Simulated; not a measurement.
# S2Rb4, a composed functional: a self-consistent calculation at fixed positions

Program: an electronic-structure code (development build), plane waves with its own PAW datasets. The cell is a known structure type with other elements put in, then strained and with its atoms displaced. It was generated, and needn't be a real material.

## Input

Lengths are in Å, energies in eV and positions fractional. Keys for the starting density, mixing and convergence are left out.

```yaml
crystal:
  lattice:
    - [5.204174, -0.076857, -0.043481]
    - [-0.076857, 5.246826, -0.013989]
    - [-0.070853, -0.022796, 8.434375]
  atoms:
    - { symbol: S, position: [0.262311, 0.252657, 0.207401] }
    - { symbol: S, position: [0.745176, 0.752902, 0.796167] }
    - { symbol: Rb, position: [0.745905, 0.265777, 0.991603] }
    - { symbol: Rb, position: [0.245371, 0.754279, 0.000617] }
    - { symbol: Rb, position: [0.245159, 0.258555, 0.649724] }
    - { symbol: Rb, position: [0.763999, 0.735369, 0.353721] }
kpoints:
  mp_grid: { grid: [2, 2, 1], shift: [0, 0, 0] }
magnetization:
  spin_polarized: false
scf:
  occupations: { method: fermi_dirac }
hamiltonian:
  pseudopotentials: { kind: paw }
  xc:
    exchange: pbe
    correlation: pbe
    exx: { coeff: 0.305, omega: 0.189 }
basis:
  ecutwfc: 420
```

## Result

The hybrid ran on the mesh above. Its free energy and density were then corrected to a 4×4×2 mesh, by adding the change that a PBE run showed between the two meshes.

- Free energy: -14892.5556 eV per cell, -2482.0926 eV per atom (its zero depends on the PAW datasets)
- Valence electrons: 48
- k-points at the start of the run: 4
- Spin: not polarised

Electrons near each atom are the smooth valence density's integral over a sphere (radii in Å: S 1.32, Rb 1.40). The spheres may overlap, only waves up to 11 Å⁻¹ are summed, and the values aren't ionic charges.

| Atom | Electrons |
|---|---|
| S 1 | 5.25 |
| S 2 | 5.27 |
| Rb 3 | 7.52 |
| Rb 4 | 7.52 |
| Rb 5 | 7.44 |
| Rb 6 | 7.44 |

Long-wave Fourier components of the smooth valence density, as its integral over the cell times exp(-iG·r), in electrons:

| h k l | d, Å | Re | Im |
|---|---|---|---|
| 0 0 1 | 8.433 | 9.61 | 0.44 |
| 0 1 0 | 5.245 | -1.44 | 0.02 |
| 1 0 0 | 5.202 | 0.26 | 0.00 |
| 0 1 -1 | 4.465 | -1.13 | -0.26 |
| 1 0 -1 | 4.461 | -1.09 | 0.07 |
| 0 1 1 | 4.442 | 1.31 | 0.33 |
| 1 0 1 | 4.394 | 0.06 | -0.08 |
| 0 0 2 | 4.217 | 0.95 | 0.81 |
| 1 -1 0 | 3.749 | 7.41 | -1.49 |
| 1 1 0 | 3.640 | -7.17 | 0.03 |
| 1 -1 -1 | 3.436 | -12.4 | -0.46 |
| 1 -1 1 | 3.416 | -14.9 | -0.73 |
| 1 1 -1 | 3.361 | 13.3 | -0.50 |
| 1 1 1 | 3.323 | 13.6 | -0.15 |

This state isn't known to be the ground state.
